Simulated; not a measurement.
# SnIr, a composed functional: a self-consistent calculation at fixed positions

Program: an electronic-structure code (development build), plane waves with its own PAW datasets. The cell is a known structure type with other elements put in, then strained and with its atoms displaced. It was generated, and needn't be a real material.

## Input

Lengths are in Å, energies in eV and positions fractional. Keys for the starting density, mixing and convergence are left out.

```yaml
crystal:
  lattice:
    - [3.132254, 0.001173, -0.183473]
    - [0.001173, 3.217806, -0.012271]
    - [-0.183473, -0.012271, 3.238557]
  atoms:
    - { symbol: Sn, position: [0.059465, 0.951575, 0.962726] }
    - { symbol: Ir, position: [0.468333, 0.542315, 0.572678] }
kpoints:
  mp_grid: { grid: [6, 6, 6], shift: [0.0, 0.5, 0.0] }
magnetization:
  spin_polarized: false
scf:
  occupations: { method: fermi_dirac, width: 0.0966 }
  lower_state_search: "off"
hamiltonian:
  pseudopotentials: { kind: paw }
  xc: { exchange: { rpbe: 0.34, pbe: 0.66 }, correlation: pbesol }
basis:
  ecutwfc: 420
```

## Result

- Free energy: -17990.0594 eV per cell, -8995.0297 eV per atom (its zero depends on the PAW datasets)
- Energy extrapolated to zero smearing: -17990.0392 eV per cell
- Valence electrons: 31
- k-points at the start of the run: 108
- Spin: not polarised

Electrons near each atom are the smooth valence density's integral over a sphere (radii in Å: Sn 1.40, Ir 1.40). The spheres may overlap, only waves up to 11 Å⁻¹ are summed, and the values aren't ionic charges.

| Atom | Electrons |
|---|---|
| Sn 1 | 12.87 |
| Ir 2 | 16.41 |

Long-wave Fourier components of the smooth valence density, as its integral over the cell times exp(-iG·r), in electrons:

| h k l | d, Å | Re | Im |
|---|---|---|---|
| 0 0 1 | 3.222 | -1.20 | 6.79 |
| 0 1 0 | 3.218 | -2.10 | 5.47 |
| 1 0 0 | 3.117 | -2.38 | -5.18 |
| 1 0 -1 | 2.381 | 11.3 | 0.98 |
| 0 1 -1 | 2.285 | 13.2 | 1.78 |
| 0 1 1 | 2.268 | 10.5 | -1.56 |
| 1 1 0 | 2.239 | 12.9 | -0.90 |
| 1 -1 0 | 2.239 | 10.8 | -0.64 |
| 1 0 1 | 2.122 | 11.7 | -2.40 |
| 1 1 -1 | 1.919 | -0.14 | -3.47 |
| 1 -1 -1 | 1.909 | -0.08 | -8.02 |
| 1 -1 1 | 1.775 | -0.50 | -1.91 |
| 1 1 1 | 1.767 | 0.48 | 2.91 |
| 0 0 2 | 1.611 | 5.46 | -1.09 |

This state isn't known to be the ground state.
